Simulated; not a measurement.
# Sr2CuO3, a composed functional: a self-consistent calculation at fixed positions

Program: an electronic-structure code (development build), plane waves with its own PAW datasets. The cell is strained, with displaced atoms. It was generated, and needn't be a real material.

## Input

Lengths are in Å, energies in eV and positions fractional. Keys for the starting density, mixing and convergence are left out.

```yaml
crystal:
  lattice:
    - [0.000137, 0.003081, 3.524163]
    - [-0.003633, -3.873192, -0.003458]
    - [6.371058, 1.940947, -1.760103]
  atoms:
    - { symbol: Sr, position: [0.363989, 0.850197, 0.701398] }
    - { symbol: Sr, position: [0.655304, 0.157412, 0.300742] }
    - { symbol: Cu, position: [0.987989, 0.512168, 0.999901], spin: 1.0 }
    - { symbol: O, position: [0.161922, 0.658924, 0.309256] }
    - { symbol: O, position: [0.818902, 0.332451, 0.68712] }
    - { symbol: O, position: [0.997929, 0.0055, 0.002551] }
kpoints:
  mp_grid: { grid: [3, 3, 2], shift: [0, 0, 0] }
magnetization:
  spin_polarized: true
scf:
  occupations: { method: cold, width: 0.2171 }
hamiltonian:
  pseudopotentials: { kind: paw }
  xc: { exchange: pbe, correlation: pbe, exx: { coeff: 0.066 } }
basis:
  ecutwfc: 420
```

## Result

The hybrid ran on the mesh above. Its free energy and density were then corrected to a 5×5×3 mesh, by adding the change that a PBE run showed between the two meshes.

- Free energy: -15421.6224 eV per cell, -2570.2704 eV per atom (its zero depends on the PAW datasets)
- Valence electrons: 57
- k-points at the start of the run: 10
- Spin: collinear
- Total spin moment of the cell: about 0.3 μB

Electrons near each atom are the smooth valence density's integral over a sphere (radii in Å: Sr 1.40, Cu 1.40, O 0.95). The spheres may overlap, only waves up to 11 Å⁻¹ are summed, and the values aren't ionic charges. The spin moments are the program's own, from other spheres that don't overlap.

| Atom | Electrons | Spin moment, μB |
|---|---|---|
| Sr 1 | 8.15 | 0.00 |
| Sr 2 | 8.15 | 0.00 |
| Cu 3 | 19.11 | 0.20 |
| O 4 | 5.64 | 0.04 |
| O 5 | 5.65 | 0.04 |
| O 6 | 5.68 | 0.06 |

Long-wave Fourier components of the smooth valence density, as its integral over the cell times exp(-iG·r), in electrons:

| h k l | d, Å | Re | Im |
|---|---|---|---|
| 0 0 1 | 6.369 | 14.1 | -0.10 |
| 0 1 -1 | 3.708 | -9.56 | 0.90 |
| 0 1 0 | 3.704 | -9.19 | 0.71 |
| 1 0 0 | 3.397 | 18.2 | 1.89 |
| 1 0 -1 | 3.397 | 20.3 | 1.92 |
| 0 0 2 | 3.185 | 4.50 | -0.17 |
| 0 1 -2 | 2.864 | -9.46 | 1.21 |
| 0 1 1 | 2.859 | -9.42 | 1.45 |
| 1 0 1 | 2.712 | 17.3 | -0.08 |
| 1 0 -2 | 2.712 | 17.7 | 0.54 |
| 1 -1 0 | 2.609 | -25.2 | -1.85 |
| 1 1 -1 | 2.604 | -25.2 | -0.02 |
| 1 -1 1 | 2.415 | -3.96 | -1.78 |
| 1 -1 -1 | 2.413 | -4.06 | -1.72 |

This state isn't known to be the ground state.
